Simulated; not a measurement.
# V2F6, r2SCAN: a self-consistent calculation at fixed positions

Program: an electronic-structure code (development build), plane waves with its own PAW datasets. The cell is a known structure type with other elements put in, at an estimated volume. It was generated, and needn't be a real material.

## Input

Lengths are in Å, energies in eV and positions fractional. Keys for the starting density, mixing and convergence are left out.

```yaml
crystal:
  lattice:
    - [0.0, 3.78931674, 3.78931674]
    - [3.78931674, 0.0, 3.78931674]
    - [3.78931674, 3.78931674, 0.0]
  atoms:
    - { symbol: V, position: [0.0, 0.0, 0.0] }
    - { symbol: V, position: [0.5, 0.5, 0.5] }
    - { symbol: F, position: [0.724, 0.276, 0.276] }
    - { symbol: F, position: [0.276, 0.724, 0.276] }
    - { symbol: F, position: [0.276, 0.724, 0.724] }
    - { symbol: F, position: [0.724, 0.276, 0.724] }
    - { symbol: F, position: [0.276, 0.276, 0.724] }
    - { symbol: F, position: [0.724, 0.724, 0.276] }
kpoints:
  mp_grid: { grid: [4, 4, 4], shift: [0.0, 0.0, 0.0] }
magnetization:
  spin_polarized: false
scf:
  occupations: { method: fermi_dirac, width: 0.0119 }
  lower_state_search: "off"
hamiltonian:
  pseudopotentials: { kind: paw }
  xc: r2scan
basis:
  ecutwfc: 500
```

## Result

- Free energy: -10695.8568 eV per cell, -1336.9821 eV per atom (its zero depends on the PAW datasets)
- Energy extrapolated to zero smearing: -10695.8515 eV per cell
- Valence electrons: 68
- k-points at the start of the run: 8
- Spin: not polarised

Electrons near each atom are the smooth valence density's integral over a sphere (radii in Å: V 1.40, F 0.96). The spheres may overlap, only waves up to 11 Å⁻¹ are summed, and the values aren't ionic charges.

| Atom | Electrons |
|---|---|
| V 1 | 12.01 |
| V 2 | 16.75 |
| F 3 | 6.85 |
| F 4 | 6.85 |
| F 5 | 6.85 |
| F 6 | 6.85 |
| F 7 | 6.85 |
| F 8 | 6.85 |

Long-wave Fourier components of the smooth valence density, as the integral over the cell of the density times exp(-iG·r), in electrons:

| h k l | d, Å | Re | Im |
|---|---|---|---|
| 0 1 0 | 4.375 | -6.05 | 0.00 |
| 1 0 0 | 4.375 | -6.05 | 0.00 |
| 0 0 1 | 4.375 | -6.05 | 0.00 |
| 1 1 1 | 4.375 | -6.05 | 0.00 |
| 1 1 0 | 3.789 | 31.5 | 0.00 |
| 0 1 1 | 3.789 | 31.5 | 0.00 |
| 1 0 1 | 3.789 | 31.5 | 0.00 |
| 1 -1 0 | 2.679 | 5.95 | 0.00 |
| 0 1 -1 | 2.679 | 5.95 | 0.00 |
| 1 0 -1 | 2.679 | 5.95 | 0.00 |
| 1 2 1 | 2.679 | 5.95 | 0.00 |
| 2 1 1 | 2.679 | 5.95 | 0.00 |
| 1 1 2 | 2.679 | 5.95 | 0.00 |
| 0 2 1 | 2.285 | 1.45 | 0.00 |

This state isn't known to be the ground state.
